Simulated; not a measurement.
# Co2O2Te2, a composed functional: a self-consistent calculation at fixed positions

Program: an electronic-structure code (development build), plane waves with its own PAW datasets. The cell is a known structure type with other elements put in, at an estimated volume. It was generated, and needn't be a real material.

## Input

Lengths are in Å, energies in eV and positions fractional. Keys for the starting density, mixing and convergence are left out.

```yaml
crystal:
  lattice:
    - [3.671188, 0.0, 0.0]
    - [0.0, 3.661046, 0.0]
    - [0.0, 0.0, 7.778455]
  atoms:
    - { symbol: Co, position: [0.0, 0.5, 0.07], spin: 3.0 }
    - { symbol: Co, position: [0.5, 0.0, 0.93], spin: 3.0 }
    - { symbol: O, position: [0.0, 0.0, 0.94] }
    - { symbol: O, position: [0.5, 0.5, 0.06] }
    - { symbol: Te, position: [0.0, 0.0, 0.3] }
    - { symbol: Te, position: [0.5, 0.5, 0.7] }
kpoints:
  mp_grid: { grid: [5, 5, 3], shift: [0, 0, 0] }
magnetization:
  spin_polarized: true
scf:
  occupations: { method: fermi_dirac }
hamiltonian:
  pseudopotentials: { kind: paw }
  xc: { exchange: pbe, correlation: pbe, exx: { coeff: 0.218 } }
basis:
  ecutwfc: 420
```

## Result

- Free energy: -25346.2039 eV per cell, -4224.3673 eV per atom (its zero depends on the PAW datasets)
- Energy extrapolated to zero smearing: -25346.1913 eV per cell
- Valence electrons: 78
- k-points at the start of the run: 18
- Spin: collinear
- Total spin moment of the cell: about 2.4 μB

Electrons near each atom are the smooth valence density's integral over a sphere (radii in Å: Co 1.39, O 0.95, Te 1.40). The spheres may overlap, only waves up to 11 Å⁻¹ are summed, and the values aren't ionic charges. The spin moments are the program's own, from other spheres that don't overlap.

| Atom | Electrons | Spin moment, μB |
|---|---|---|
| Co 1 | 17.38 | 1.90 |
| Co 2 | 17.38 | 1.90 |
| O 3 | 5.79 | 0.01 |
| O 4 | 5.79 | 0.01 |
| Te 5 | 13.97 | -0.42 |
| Te 6 | 13.97 | -0.42 |

Long-wave Fourier components of the smooth valence density, as its integral over the cell times exp(-iG·r), in electrons:

| h k l | d, Å | Re | Im |
|---|---|---|---|
| 0 0 1 | 7.779 | 30.8 | 0.00 |
| 0 0 2 | 3.889 | 6.68 | 0.00 |
| 1 0 1 | 3.320 | 0.00 | -26.9 |
| 1 0 -1 | 3.320 | 0.00 | 26.9 |
| 0 1 1 | 3.312 | 0.00 | -4.58 |
| 0 1 -1 | 3.312 | 0.00 | 4.58 |
| 1 0 2 | 2.670 | 0.00 | -2.76 |
| 1 0 -2 | 2.670 | 0.00 | 2.76 |
| 0 1 2 | 2.666 | 0.00 | 33.6 |
| 0 1 -2 | 2.666 | 0.00 | -33.6 |
| 0 0 3 | 2.593 | 22.1 | 0.00 |
| 1 1 0 | 2.592 | 1.26 | 0.00 |
| 1 -1 0 | 2.592 | 1.26 | 0.00 |
| 1 1 1 | 2.459 | -17.8 | 0.00 |

This state isn't known to be the ground state.
